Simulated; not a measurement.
# O4Li, r2SCAN: a self-consistent calculation at fixed positions

Program: an electronic-structure code (development build), plane waves with its own PAW datasets. The cell is a known structure type with other elements put in, at an estimated volume. It was generated, and needn't be a real material.

## Input

Lengths are in Å, energies in eV and positions fractional. Keys for the starting density, mixing and convergence are left out.

```yaml
crystal:
  lattice:
    - [0.0, 4.447249, 0.0]
    - [4.260307, -2.223624, 0.0]
    - [2.186895, 0.0, -4.130323]
  atoms:
    - { symbol: O, position: [0.34, 0.26, 0.07] }
    - { symbol: O, position: [0.08, 0.74, 0.93] }
    - { symbol: O, position: [0.9, 0.22, 0.69] }
    - { symbol: O, position: [0.68, 0.78, 0.31] }
    - { symbol: Li, position: [0.0, 0.0, 0.0] }
kpoints:
  mp_grid: { grid: [5, 5, 4], shift: [0.0, 0.5, 0.5] }
magnetization:
  spin_polarized: false
scf:
  occupations: { method: gaussian, width: 0.2469 }
  lower_state_search: "off"
hamiltonian:
  pseudopotentials: { kind: paw }
  xc: r2scan
basis:
  ecutwfc: 500
```

## Result

- Free energy: -2456.3151 eV per cell, -491.2630 eV per atom (its zero depends on the PAW datasets)
- Energy extrapolated to zero smearing: -2456.0932 eV per cell
- Valence electrons: 27
- k-points at the start of the run: 30
- Spin: not polarised

Electrons near each atom are the smooth valence density's integral over a sphere (radii in Å: O 0.95, Li 1.40). The spheres may overlap, only waves up to 11 Å⁻¹ are summed, and the values aren't ionic charges.

| Atom | Electrons |
|---|---|
| O 1 | 5.13 |
| O 2 | 5.13 |
| O 3 | 5.13 |
| O 4 | 5.13 |
| Li 5 | 7.64 |

Long-wave Fourier components of the smooth valence density, as its integral over the cell times exp(-iG·r), in electrons:

| h k l | d, Å | Re | Im |
|---|---|---|---|
| 0 0 1 | 4.130 | 7.56 | 0.00 |
| 1 0 0 | 3.829 | 5.66 | 0.80 |
| 1 -1 0 | 3.829 | 5.66 | 0.80 |
| 0 1 1 | 3.808 | 5.66 | 0.00 |
| 0 1 0 | 3.765 | 3.34 | 0.00 |
| 1 0 1 | 3.215 | 3.44 | 0.00 |
| 1 -1 -1 | 3.215 | 3.44 | 0.00 |
| 1 0 -1 | 2.525 | 1.90 | -12.9 |
| 1 -1 1 | 2.525 | 1.90 | -12.9 |
| 1 1 1 | 2.373 | 1.76 | 13.2 |
| 1 -2 -1 | 2.373 | 1.76 | 13.2 |
| 0 1 2 | 2.327 | -9.26 | 0.00 |
| 0 1 -1 | 2.298 | -2.39 | 0.00 |
| 2 -1 0 | 2.224 | -9.67 | -0.02 |

This state isn't known to be the ground state.
